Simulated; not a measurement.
# AlNd, PBE: a self-consistent calculation at fixed positions

Program: an electronic-structure code (development build), plane waves with its own PAW datasets. The cell matches entry 9008801 of the Crystallography Open Database, at 0.993 times its volume per atom.

## Input

Lengths are in Å, energies in eV and positions fractional. Keys for the starting density, mixing and convergence are left out.

```yaml
crystal:
  lattice:
    - [3.720676, 0.0, 0.0]
    - [0.0, 3.720676, 0.0]
    - [0.0, 0.0, 3.720676]
  atoms:
    - { symbol: Al, position: [0.0, 0.0, 0.0] }
    - { symbol: Nd, position: [0.5, 0.5, 0.5] }
kpoints:
  mp_grid: { grid: [5, 5, 5], shift: [0.5, 0.5, 0.5] }
magnetization:
  spin_polarized: false
scf:
  occupations: { method: gaussian, width: 0.0889 }
  lower_state_search: "off"
hamiltonian:
  pseudopotentials: { kind: paw }
  xc: pbe
basis:
  ecutwfc: 420
```

## Result

- Free energy: -7867.3000 eV per cell, -3933.6500 eV per atom (its zero depends on the PAW datasets)
- Energy extrapolated to zero smearing: -7867.2350 eV per cell
- Valence electrons: 17
- k-points at the start of the run: 10
- Spin: not polarised

Electrons near each atom are the smooth valence density's integral over a sphere (radii in Å: Al 1.40, Nd 1.40). The spheres may overlap, only waves up to 11 Å⁻¹ are summed, and the values aren't ionic charges.

| Atom | Electrons |
|---|---|
| Al 1 | 1.94 |
| Nd 2 | 11.55 |

Long-wave Fourier components of the smooth valence density, as its integral over the cell times exp(-iG·r), in electrons:

| h k l | d, Å | Re | Im |
|---|---|---|---|
| 0 0 1 | 3.721 | -7.19 | 0.00 |
| 0 1 0 | 3.721 | -7.19 | 0.00 |
| 1 0 0 | 3.721 | -7.19 | 0.00 |
| 0 1 1 | 2.631 | 5.61 | 0.00 |
| 0 1 -1 | 2.631 | 5.61 | 0.00 |
| 1 0 1 | 2.631 | 5.61 | 0.00 |
| 1 0 -1 | 2.631 | 5.61 | 0.00 |
| 1 1 0 | 2.631 | 5.61 | 0.00 |
| 1 -1 0 | 2.631 | 5.61 | 0.00 |
| 1 1 1 | 2.148 | -3.96 | 0.00 |
| 1 1 -1 | 2.148 | -3.96 | 0.00 |
| 1 -1 1 | 2.148 | -3.96 | 0.00 |
| 1 -1 -1 | 2.148 | -3.96 | 0.00 |
| 0 0 2 | 1.860 | 2.49 | 0.00 |

This state isn't known to be the ground state.
